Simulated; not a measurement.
# TiPd5, r2SCAN: a self-consistent calculation at fixed positions

Program: an electronic-structure code (development build), plane waves with its own PAW datasets. The cell is a known structure type with other elements put in, then strained and with its atoms displaced. It was generated, and needn't be a real material.

## Input

Lengths are in Å, energies in eV and positions fractional. Keys for the starting density, mixing and convergence are left out.

```yaml
crystal:
  lattice:
    - [0.06267, 3.328181, 3.231699]
    - [3.474415, -0.107207, 3.401576]
    - [3.327802, 3.351444, 0.039406]
  atoms:
    - { symbol: Ti, position: [0.980694, 0.003641, 0.018069] }
    - { symbol: Pd, position: [0.613188, 0.63183, 0.631214] }
    - { symbol: Pd, position: [0.130302, 0.633612, 0.618142] }
    - { symbol: Pd, position: [0.620443, 0.63005, 0.120181] }
    - { symbol: Pd, position: [0.623003, 0.125908, 0.617421] }
    - { symbol: Pd, position: [0.258979, 0.245828, 0.254438] }
kpoints:
  mp_grid: { grid: [5, 5, 5], shift: [0.5, 0.5, 0.0] }
magnetization:
  spin_polarized: false
scf:
  occupations: { method: gaussian, width: 0.0118 }
  lower_state_search: "off"
hamiltonian:
  pseudopotentials: { kind: paw }
  xc: r2scan
basis:
  ecutwfc: 500
```

## Result

- Free energy: -37430.3738 eV per cell, -6238.3956 eV per atom (its zero depends on the PAW datasets)
- Energy extrapolated to zero smearing: -37430.3736 eV per cell
- Valence electrons: 102
- k-points at the start of the run: 63
- Spin: not polarised

Electrons near each atom are the smooth valence density's integral over a sphere (radii in Å: Ti 1.40, Pd 1.40). The spheres may overlap, only waves up to 11 Å⁻¹ are summed, and the values aren't ionic charges.

| Atom | Electrons |
|---|---|
| Ti 1 | 10.99 |
| Pd 2 | 18.37 |
| Pd 3 | 18.47 |
| Pd 4 | 18.43 |
| Pd 5 | 18.21 |
| Pd 6 | 17.61 |

Long-wave Fourier components of the smooth valence density, as its integral over the cell times exp(-iG·r), in electrons:

| h k l | d, Å | Re | Im |
|---|---|---|---|
| 0 1 0 | 4.035 | -9.32 | 6.73 |
| 1 1 1 | 3.868 | -9.49 | -6.19 |
| 0 0 1 | 3.806 | -11.3 | 4.37 |
| 1 0 0 | 3.768 | -12.8 | 5.15 |
| 1 0 1 | 3.391 | -4.46 | 1.16 |
| 0 1 1 | 3.364 | -6.59 | -1.04 |
| 1 1 0 | 3.290 | -3.46 | 1.12 |
| 1 2 1 | 2.429 | 15.5 | -1.50 |
| 1 -1 0 | 2.416 | 15.2 | 1.37 |
| 0 1 -1 | 2.407 | 15.3 | 1.19 |
| 1 1 2 | 2.361 | 14.9 | -0.71 |
| 2 1 1 | 2.318 | 14.6 | 0.78 |
| 1 0 -1 | 2.283 | 14.2 | 2.42 |
| 1 -1 1 | 2.085 | 16.0 | -18.0 |

This state isn't known to be the ground state.
